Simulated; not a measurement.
# ZnNiCu2, PBE with spin-orbit coupling: a self-consistent calculation at fixed positions

Program: an electronic-structure code (development build), plane waves with its own PAW datasets. The cell is strained, with displaced atoms. It was generated, and needn't be a real material.

## Input

Lengths are in Å, energies in eV and positions fractional. Keys for the starting density, mixing and convergence are left out.

```yaml
crystal:
  lattice:
    - [3.716892, 0.015979, -0.081189]
    - [0.015979, 3.729845, -0.039887]
    - [-0.081189, -0.039887, 3.699674]
  atoms:
    - { symbol: Zn, position: [0.514168, 0.463809, 0.047678] }
    - { symbol: Ni, position: [0.997185, 0.009901, 0.017435], spin: 2, spin_axis: [0.99975, 0.0043, -0.02184] }
    - { symbol: Cu, position: [0.020819, 0.491909, 0.498128], spin: 1, spin_axis: [0.99975, 0.0043, -0.02184] }
    - { symbol: Cu, position: [0.474166, 0.012176, 0.547877], spin: 1, spin_axis: [0.99975, 0.0043, -0.02184] }
kpoints:
  mp_grid: { grid: [5, 5, 5], shift: [0.0, 0.0, 0.5] }
magnetization:
  noncollinear: true
  spin_orbit: true
scf:
  occupations: { method: cold, width: 0.0117 }
hamiltonian:
  pseudopotentials: { kind: paw_fr }
  xc: pbe
basis:
  ecutwfc: 420
```

## Result

The moments were held by a constraint that the input above leaves out: spin_locking {"lock_directions": true}.

- Free energy: -22410.3593 eV per cell, -5602.5898 eV per atom (its zero depends on the PAW datasets)
- Energy extrapolated to zero smearing: -22410.3593 eV per cell
- Valence electrons: 68
- k-points at the start of the run: 125
- Spin: spinor wavefunctions
- Total spin moment of the cell: about (0.1, 0.0, 0.0) μB

Electrons near each atom are the smooth valence density's integral over a sphere (radii in Å: Zn 1.40, Ni 1.38, Cu 1.40). The spheres may overlap, only waves up to 11 Å⁻¹ are summed, and the values aren't ionic charges. The spin moments are the program's own, under a smooth weight round each atom that overlaps its neighbours', so an atom can show some of a neighbour's spin and they needn't add up to the total.

| Atom | Electrons | Spin moment (x, y, z), μB |
|---|---|---|
| Zn 1 | 11.50 | 0.00, 0.00, 0.00 |
| Ni 2 | 17.62 | 0.03, 0.00, 0.00 |
| Cu 3 | 18.68 | 0.00, 0.00, 0.00 |
| Cu 4 | 18.69 | 0.00, 0.00, 0.00 |

Long-wave Fourier components of the smooth valence density, as the integral over the cell of the density times exp(-iG·r), in electrons:

| h k l | d, Å | Re | Im |
|---|---|---|---|
| 0 1 0 | 3.729 | 5.73 | -5.09 |
| 1 0 0 | 3.714 | 5.65 | -3.53 |
| 0 0 1 | 3.696 | -7.20 | 0.11 |
| 1 0 -1 | 2.679 | 3.69 | 8.11 |
| 0 1 -1 | 2.654 | 6.30 | -5.87 |
| 1 1 0 | 2.642 | -6.78 | 0.43 |
| 1 -1 0 | 2.621 | -6.58 | -2.17 |
| 0 1 1 | 2.598 | 5.62 | 4.24 |
| 1 0 1 | 2.565 | 5.31 | 1.50 |
| 1 1 -1 | 2.198 | 40.8 | 7.10 |
| 1 -1 -1 | 2.154 | 39.7 | 5.83 |
| 1 -1 1 | 2.122 | 39.9 | -6.91 |
| 1 1 1 | 2.104 | 40.6 | -6.06 |
| 0 2 0 | 1.865 | 36.4 | 0.86 |
